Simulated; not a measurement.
# TiCs2Se6, r2SCAN: a self-consistent calculation at fixed positions

Program: an electronic-structure code (development build), plane waves with its own PAW datasets. The cell is a known structure type with other elements put in, at an estimated volume. It was generated, and needn't be a real material.

## Input

Lengths are in Å, energies in eV and positions fractional. Keys for the starting density, mixing and convergence are left out.

```yaml
crystal:
  lattice:
    - [7.209275, 0.0, 0.0]
    - [-3.604637, 6.24342, 0.0]
    - [0.0, 0.0, 5.806408]
  atoms:
    - { symbol: Ti, position: [0.0, 0.0, 0.0] }
    - { symbol: Cs, position: [0.6667, 0.3333, 0.3072] }
    - { symbol: Cs, position: [0.3333, 0.6667, 0.6928] }
    - { symbol: Se, position: [0.144, 0.856, 0.2083] }
    - { symbol: Se, position: [0.144, 0.288, 0.2083] }
    - { symbol: Se, position: [0.712, 0.856, 0.2083] }
    - { symbol: Se, position: [0.856, 0.144, 0.7917] }
    - { symbol: Se, position: [0.288, 0.144, 0.7917] }
    - { symbol: Se, position: [0.856, 0.712, 0.7917] }
kpoints:
  mp_grid: { grid: [3, 3, 3], shift: [0.0, 0.0, 0.5] }
magnetization:
  spin_polarized: false
scf:
  occupations: { method: fermi_dirac }
  lower_state_search: "off"
hamiltonian:
  pseudopotentials: { kind: paw }
  xc: r2scan
basis:
  ecutwfc: 500
```

## Result

- Free energy: -46745.6329 eV per cell, -5193.9592 eV per atom (its zero depends on the PAW datasets)
- Energy extrapolated to zero smearing: -46745.4360 eV per cell
- Valence electrons: 126
- k-points at the start of the run: 10
- Spin: not polarised

Electrons near each atom are the smooth valence density's integral over a sphere (radii in Å: Ti 1.40, Cs 1.40, Se 1.40). The spheres may overlap, only waves up to 11 Å⁻¹ are summed, and the values aren't ionic charges.

| Atom | Electrons |
|---|---|
| Ti 1 | 12.88 |
| Cs 2 | 6.72 |
| Cs 3 | 6.72 |
| Se 4 | 15.09 |
| Se 5 | 15.09 |
| Se 6 | 15.09 |
| Se 7 | 15.09 |
| Se 8 | 15.09 |
| Se 9 | 15.09 |

Long-wave Fourier components of the smooth valence density, as its integral over the cell times exp(-iG·r), in electrons:

| h k l | d, Å | Re | Im |
|---|---|---|---|
| 0 1 0 | 6.243 | 32.7 | 0.00 |
| 1 0 0 | 6.243 | 32.7 | 0.00 |
| 1 -1 0 | 6.243 | 32.7 | 0.00 |
| 0 0 1 | 5.806 | 27.9 | 0.00 |
| 0 1 1 | 4.252 | 24.6 | 0.00 |
| 0 1 -1 | 4.252 | 10.5 | 0.00 |
| 1 0 1 | 4.252 | 10.5 | 0.00 |
| 1 0 -1 | 4.252 | 24.6 | 0.00 |
| 1 -1 1 | 4.252 | 24.7 | 0.00 |
| 1 -1 -1 | 4.252 | 10.5 | 0.00 |
| 1 1 0 | 3.605 | -3.26 | 0.00 |
| 2 -1 0 | 3.605 | -3.26 | 0.00 |
| 1 -2 0 | 3.605 | -3.26 | 0.00 |
| 0 2 0 | 3.122 | -25.9 | 0.00 |

This state isn't known to be the ground state.
